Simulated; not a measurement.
# I2Tm2O2Hg, PBE +U: a self-consistent calculation at fixed positions

Program: an electronic-structure code (development build), plane waves with its own PAW datasets. The cell is a crystal's, with a point defect. It was generated, and needn't be a real material.

## Input

Lengths are in Å, energies in eV and positions fractional. Keys for the starting density, mixing and convergence are left out.

```yaml
crystal:
  lattice:
    - [4.11417, -0.000869, -0.002823]
    - [-0.000869, 4.115009, 0.001073]
    - [-0.006657, 0.00253, 9.703293]
  atoms:
    - { symbol: I, position: [0.988051, 0.508553, 0.679343] }
    - { symbol: I, position: [0.492463, 0.002944, 0.321103] }
    - { symbol: Tm, position: [0.010861, 0.501434, 0.123111], spin: 2.0 }
    - { symbol: Tm, position: [0.514505, 0.002816, 0.872515], spin: -2.0 }
    - { symbol: O, position: [0.015085, 0.006568, 0.00239] }
    - { symbol: O, position: [0.509271, 0.507988, 0.999666] }
    - { symbol: Hg, position: [0.722134, 0.01052, 0.563675] }
kpoints:
  mp_grid: { grid: [5, 5, 2], shift: [0.0, 0.0, 0.0] }
magnetization:
  spin_polarized: true
scf:
  occupations: { method: fermi_dirac }
hamiltonian:
  pseudopotentials: { kind: paw }
  xc: pbe
  hubbard:
    sites: [{ species: Tm, l: f, u_eff: 3.12 }]
    projectors: all-electron-ortho-atomic
basis:
  ecutwfc: 420
```

## Result

- Free energy: -55802.1244 eV per cell, -7971.7321 eV per atom (its zero depends on the PAW datasets)
- Energy extrapolated to zero smearing: -55802.0304 eV per cell
- Valence electrons: 112
- k-points at the start of the run: 26
- Spin: collinear
- Total spin moment of the cell: about 0.0 μB

Electrons near each atom are the smooth valence density's integral over a sphere (radii in Å: I 1.40, Tm 1.40, O 0.95, Hg 1.40). The spheres may overlap, only waves up to 11 Å⁻¹ are summed, and the values aren't ionic charges. The spin moments are the program's own, from other spheres that don't overlap.

| Atom | Electrons | Spin moment, μB |
|---|---|---|
| I 1 | 15.25 | 0.00 |
| I 2 | 15.20 | 0.00 |
| Tm 3 | 20.78 | 1.52 |
| Tm 4 | 20.78 | -1.53 |
| O 5 | 5.61 | 0.00 |
| O 6 | 5.61 | -0.01 |
| Hg 7 | 18.91 | 0.00 |

Long-wave Fourier components of the smooth valence density, as its integral over the cell times exp(-iG·r), in electrons:

| h k l | d, Å | Re | Im |
|---|---|---|---|
| 0 0 1 | 9.703 | 11.5 | 7.78 |
| 0 0 2 | 4.852 | 5.41 | -11.9 |
| 0 1 0 | 4.115 | 15.4 | -0.68 |
| 1 0 0 | 4.114 | -2.83 | 15.6 |
| 1 0 -1 | 3.790 | 11.8 | -8.95 |
| 0 1 1 | 3.789 | -13.9 | 9.59 |
| 0 1 -1 | 3.788 | -13.8 | -8.29 |
| 1 0 1 | 3.786 | -6.14 | -17.7 |
| 0 0 3 | 3.234 | 2.53 | 11.1 |
| 1 0 -2 | 3.140 | -8.25 | 55.4 |
| 0 1 2 | 3.139 | 8.46 | 38.3 |
| 0 1 -2 | 3.137 | 7.66 | -39.9 |
| 1 0 2 | 3.136 | 6.89 | -38.6 |
| 1 -1 0 | 2.910 | -44.4 | 11.7 |

A later search on this cell and these settings reached a state 1.4 meV per atom lower, so the state above isn't the ground state. An open f shell has many self-consistent states, and a run often ends in a higher one.
